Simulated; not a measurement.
# Pt2Sb2, r2SCAN: a self-consistent calculation at fixed positions

Program: an electronic-structure code (development build), plane waves with its own PAW datasets. The cell is strained, with displaced atoms. It was generated, and needn't be a real material.

## Input

Lengths are in Å, energies in eV and positions fractional. Keys for the starting density, mixing and convergence are left out.

```yaml
crystal:
  lattice:
    - [2.038479, 3.562286, 0.004929]
    - [-2.066096, 3.578231, -0.007147]
    - [0.015999, -0.001696, 5.47833]
  atoms:
    - { symbol: Pt, position: [0.973004, 0.944838, 0.988488] }
    - { symbol: Pt, position: [0.042719, 0.94611, 0.461374] }
    - { symbol: Sb, position: [0.364392, 0.348726, 0.260644] }
    - { symbol: Sb, position: [0.681518, 0.602228, 0.723772] }
kpoints:
  mp_grid: { grid: [5, 5, 4], shift: [0.0, 0.0, 0.5] }
magnetization:
  spin_polarized: false
scf:
  occupations: { method: fermi_dirac }
  lower_state_search: "off"
hamiltonian:
  pseudopotentials: { kind: paw }
  xc: r2scan
basis:
  ecutwfc: 500
```

## Result

- Free energy: -38072.6755 eV per cell, -9518.1689 eV per atom (its zero depends on the PAW datasets)
- Energy extrapolated to zero smearing: -38072.6422 eV per cell
- Valence electrons: 66
- k-points at the start of the run: 50
- Spin: not polarised

Electrons near each atom are the smooth valence density's integral over a sphere (radii in Å: Pt 1.40, Sb 1.40). The spheres may overlap, only waves up to 11 Å⁻¹ are summed, and the values aren't ionic charges.

| Atom | Electrons |
|---|---|
| Pt 1 | 17.20 |
| Pt 2 | 17.38 |
| Sb 3 | 13.37 |
| Sb 4 | 13.17 |

Long-wave Fourier components of the smooth valence density, as its integral over the cell times exp(-iG·r), in electrons:

| h k l | d, Å | Re | Im |
|---|---|---|---|
| 0 0 1 | 5.478 | -2.42 | -2.72 |
| 0 1 0 | 3.570 | 9.70 | 6.29 |
| 1 1 0 | 3.570 | 18.9 | 7.02 |
| 1 0 0 | 3.547 | 13.5 | 0.36 |
| 0 1 -1 | 2.999 | 13.5 | 3.38 |
| 1 1 -1 | 2.992 | -17.5 | 7.20 |
| 1 1 1 | 2.990 | 16.2 | 3.74 |
| 0 1 1 | 2.984 | -9.98 | -3.82 |
| 1 0 1 | 2.984 | -13.8 | 4.19 |
| 1 0 -1 | 2.971 | 16.8 | 3.36 |
| 0 0 2 | 2.739 | 2.91 | 4.58 |
| 0 1 -2 | 2.179 | 21.1 | 0.82 |
| 1 1 -2 | 2.174 | 19.2 | -0.77 |
| 1 0 2 | 2.173 | 23.4 | 3.44 |

This state isn't known to be the ground state.
